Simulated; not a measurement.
# Hf2Fe2O2As2, r2SCAN +U: a self-consistent calculation at fixed positions

Program: an electronic-structure code (development build), plane waves with its own PAW datasets. The cell is a known structure type with other elements put in, then strained and with its atoms displaced. It was generated, and needn't be a real material.

## Input

Lengths are in Å, energies in eV and positions fractional. Keys for the starting density, mixing and convergence are left out.

```yaml
crystal:
  lattice:
    - [3.718988, -0.000747, -0.021652]
    - [-0.000747, 3.742453, 0.023658]
    - [-0.046699, 0.051026, 8.011078]
  atoms:
    - { symbol: Hf, position: [0.228385, 0.180473, 0.094733] }
    - { symbol: Hf, position: [0.757067, 0.698535, 0.857096] }
    - { symbol: Fe, position: [0.7306, 0.30074, 0.516079] }
    - { symbol: Fe, position: [0.23441, 0.763985, 0.490962] }
    - { symbol: O, position: [0.723935, 0.214208, 0.027084] }
    - { symbol: O, position: [0.205314, 0.704549, 0.996892] }
    - { symbol: As, position: [0.186389, 0.309613, 0.660212] }
    - { symbol: As, position: [0.7463, 0.712693, 0.36135] }
kpoints:
  mp_grid: { grid: [5, 5, 3], shift: [0.5, 0.5, 0.0] }
magnetization:
  spin_polarized: true
scf:
  occupations: { method: fermi_dirac }
hamiltonian:
  pseudopotentials: { kind: paw }
  xc: r2scan
  hubbard:
    projectors: all-electron-ortho-atomic
    sites: [{ species: Fe, l: d, u_eff: 1.88 }]
    double_counting: amf
basis:
  ecutwfc: 500
```

## Result

- Free energy: -51307.0497 eV per cell, -6413.3812 eV per atom (its zero depends on the PAW datasets)
- Energy extrapolated to zero smearing: -51306.9998 eV per cell
- Valence electrons: 126
- k-points at the start of the run: 38
- Spin: collinear
- Total spin moment of the cell: about -0.6 μB

Electrons near each atom are the smooth valence density's integral over a sphere (radii in Å: Hf 1.40, Fe 1.40, O 0.95, As 1.40). The spheres may overlap, only waves up to 11 Å⁻¹ are summed, and the values aren't ionic charges. The spin moments are the program's own, from other spheres that don't overlap.

| Atom | Electrons | Spin moment, μB |
|---|---|---|
| Hf 1 | 24.61 | 0.00 |
| Hf 2 | 24.05 | 0.02 |
| Fe 3 | 16.93 | -0.38 |
| Fe 4 | 16.59 | -0.22 |
| O 5 | 5.96 | 0.00 |
| O 6 | 5.96 | 0.00 |
| As 7 | 14.99 | 0.02 |
| As 8 | 15.20 | 0.03 |

Long-wave Fourier components of the smooth valence density, as its integral over the cell times exp(-iG·r), in electrons:

| h k l | d, Å | Re | Im |
|---|---|---|---|
| 0 0 1 | 8.010 | -0.37 | 6.31 |
| 0 0 2 | 4.005 | 31.7 | -0.72 |
| 0 1 0 | 3.742 | -8.03 | 1.81 |
| 1 0 0 | 3.719 | 8.02 | 1.22 |
| 0 1 1 | 3.407 | 3.54 | -16.3 |
| 1 0 -1 | 3.388 | 10.5 | -8.26 |
| 0 1 -1 | 3.374 | 14.7 | 6.19 |
| 1 0 1 | 3.358 | -7.71 | -2.28 |
| 0 1 2 | 2.752 | -47.9 | -16.1 |
| 1 0 -2 | 2.741 | 42.5 | -3.62 |
| 0 1 -2 | 2.717 | 53.1 | 4.09 |
| 1 0 2 | 2.709 | -43.3 | -11.9 |
| 0 0 3 | 2.670 | -13.5 | -12.7 |
| 1 -1 0 | 2.638 | 17.2 | -12.2 |

This state isn't known to be the ground state.
